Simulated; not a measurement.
# Gd2O2Se2, a composed functional: a self-consistent calculation at fixed positions

Program: an electronic-structure code (development build), plane waves with its own PAW datasets. The cell is a known structure type with other elements put in, at an estimated volume. It was generated, and needn't be a real material.

## Input

Lengths are in Å, energies in eV and positions fractional. Keys for the starting density, mixing and convergence are left out.

```yaml
crystal:
  lattice:
    - [4.03623, 0.0, 0.0]
    - [0.0, 4.03623, 0.0]
    - [0.0, 0.0, 7.026919]
  atoms:
    - { symbol: Gd, position: [0.0, 0.5, 0.18] }
    - { symbol: Gd, position: [0.5, 0.0, 0.82] }
    - { symbol: O, position: [0.0, 0.0, 0.0] }
    - { symbol: O, position: [0.5, 0.5, 0.0] }
    - { symbol: Se, position: [0.0, 0.5, 0.63] }
    - { symbol: Se, position: [0.5, 0.0, 0.37] }
kpoints:
  mp_grid: { grid: [5, 5, 3], shift: [0.0, 0.0, 0.5] }
magnetization:
  spin_polarized: false
scf:
  occupations: { method: fermi_dirac, width: 0.0338 }
  lower_state_search: "off"
hamiltonian:
  pseudopotentials: { kind: paw }
  xc: { exchange: rpbe, correlation: lda }
basis:
  ecutwfc: 420
```

## Result

- Free energy: -31008.5365 eV per cell, -5168.0894 eV per atom (its zero depends on the PAW datasets)
- Energy extrapolated to zero smearing: -31008.4786 eV per cell
- Valence electrons: 80
- k-points at the start of the run: 12
- Spin: not polarised

Electrons near each atom are the smooth valence density's integral over a sphere (radii in Å: Gd 1.40, O 0.95, Se 1.40). The spheres may overlap, only waves up to 11 Å⁻¹ are summed, and the values aren't ionic charges.

| Atom | Electrons |
|---|---|
| Gd 1 | 15.78 |
| Gd 2 | 15.78 |
| O 3 | 5.66 |
| O 4 | 5.66 |
| Se 5 | 14.91 |
| Se 6 | 14.91 |

Long-wave Fourier components of the smooth valence density, as its integral over the cell times exp(-iG·r), in electrons:

| h k l | d, Å | Re | Im |
|---|---|---|---|
| 0 0 1 | 7.027 | 4.82 | 0.00 |
| 0 0 2 | 3.514 | -6.63 | 0.00 |
| 0 1 1 | 3.500 | 0.00 | 3.93 |
| 0 1 -1 | 3.500 | 0.00 | -3.93 |
| 1 0 1 | 3.500 | 0.00 | -3.93 |
| 1 0 -1 | 3.500 | 0.00 | 3.93 |
| 1 1 0 | 2.854 | -32.4 | 0.00 |
| 1 -1 0 | 2.854 | -32.4 | 0.00 |
| 0 1 2 | 2.650 | 0.00 | 34.4 |
| 0 1 -2 | 2.650 | 0.00 | -34.4 |
| 1 0 2 | 2.650 | 0.00 | -34.4 |
| 1 0 -2 | 2.650 | 0.00 | 34.4 |
| 1 1 1 | 2.644 | 14.0 | 0.00 |
| 1 1 -1 | 2.644 | 14.0 | 0.00 |

A later search on this cell and these settings reached a state 35 meV per atom lower, so the state above isn't the ground state.
